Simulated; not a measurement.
# Li4Si2Ca2Al2HgSe4, r2SCAN: a self-consistent calculation at fixed positions

Program: an electronic-structure code (development build), plane waves with its own PAW datasets. The cell is a stack of two films. It was generated, and needn't be a real material.

## Input

Lengths are in Å, energies in eV and positions fractional. Keys for the starting density, mixing and convergence are left out.

```yaml
crystal:
  lattice:
    - [6.808321, -0.120844, -0.133697]
    - [2.619688, 6.613089, -0.05691]
    - [-0.171301, -0.004217, 8.734799]
  atoms:
    - { symbol: Li, position: [0.479298, 0.7595, 0.263203] }
    - { symbol: Li, position: [0.813579, 0.625822, 0.072475] }
    - { symbol: Li, position: [0.392984, 0.478865, 0.179452] }
    - { symbol: Li, position: [0.006205, 0.602688, 0.367727] }
    - { symbol: Si, position: [0.721437, 0.474089, 0.296518] }
    - { symbol: Si, position: [0.148595, 0.758766, 0.132962] }
    - { symbol: Ca, position: [0.165553, 0.184281, 0.198013] }
    - { symbol: Ca, position: [0.714966, 0.038845, 0.253769] }
    - { symbol: Al, position: [0.751964, 0.0892, 0.709507] }
    - { symbol: Hg, position: [0.432324, 0.689877, 0.802753] }
    - { symbol: Se, position: [0.966789, 0.194587, 0.549027] }
    - { symbol: Se, position: [0.669228, 0.757929, 0.610047] }
    - { symbol: Se, position: [0.322049, 0.367933, 0.721697] }
    - { symbol: Se, position: [0.970291, 0.022442, 0.87985] }
    - { symbol: Al, position: [0.069413, 0.474284, 0.561934] }
kpoints:
  mp_grid: { grid: [3, 3, 2], shift: [0.0, 0.5, 0.0] }
magnetization:
  spin_polarized: false
scf:
  occupations: { method: methfessel_paxton, width: 0.0365 }
  lower_state_search: "off"
hamiltonian:
  pseudopotentials: { kind: paw }
  xc: r2scan
basis:
  ecutwfc: 500
```

## Result

- Free energy: -42560.3655 eV per cell, -2837.3577 eV per atom (its zero depends on the PAW datasets)
- Energy extrapolated to zero smearing: -42560.3648 eV per cell
- Valence electrons: 130
- k-points at the start of the run: 10
- Spin: not polarised

Electrons near each atom are the smooth valence density's integral over a sphere (radii in Å: Li 1.40, Si 1.40, Ca 1.40, Al 1.40, Hg 1.40, Se 1.40). The spheres may overlap, only waves up to 11 Å⁻¹ are summed, and the values aren't ionic charges.

| Atom | Electrons |
|---|---|
| Li 1 | 3.05 |
| Li 2 | 2.58 |
| Li 3 | 3.05 |
| Li 4 | 3.17 |
| Si 5 | 3.17 |
| Si 6 | 3.08 |
| Ca 7 | 8.35 |
| Ca 8 | 8.35 |
| Al 9 | 2.43 |
| Hg 10 | 18.55 |
| Se 11 | 15.15 |
| Se 12 | 14.96 |
| Se 13 | 15.19 |
| Se 14 | 15.22 |
| Al 15 | 2.53 |

Long-wave Fourier components of the smooth valence density, as its integral over the cell times exp(-iG·r), in electrons:

| h k l | d, Å | Re | Im |
|---|---|---|---|
| 0 0 1 | 8.730 | -9.02 | 28.7 |
| 0 1 0 | 6.659 | 5.58 | 1.80 |
| 1 0 0 | 6.371 | 3.48 | 0.80 |
| 1 1 0 | 5.715 | 12.1 | -14.1 |
| 0 1 -1 | 5.299 | 16.8 | 14.4 |
| 0 1 1 | 5.289 | -3.92 | 0.96 |
| 1 0 -1 | 5.237 | -10.8 | -1.46 |
| 1 0 1 | 5.060 | 6.60 | -24.4 |
| 1 1 -1 | 4.858 | 14.0 | -4.32 |
| 1 1 1 | 4.709 | 22.2 | 20.2 |
| 0 0 2 | 4.365 | -28.6 | -9.62 |
| 1 -1 0 | 3.960 | 37.2 | 47.3 |
| 1 0 -2 | 3.663 | 23.0 | 13.8 |
| 0 1 -2 | 3.654 | 15.2 | -11.5 |

This state isn't known to be the ground state.
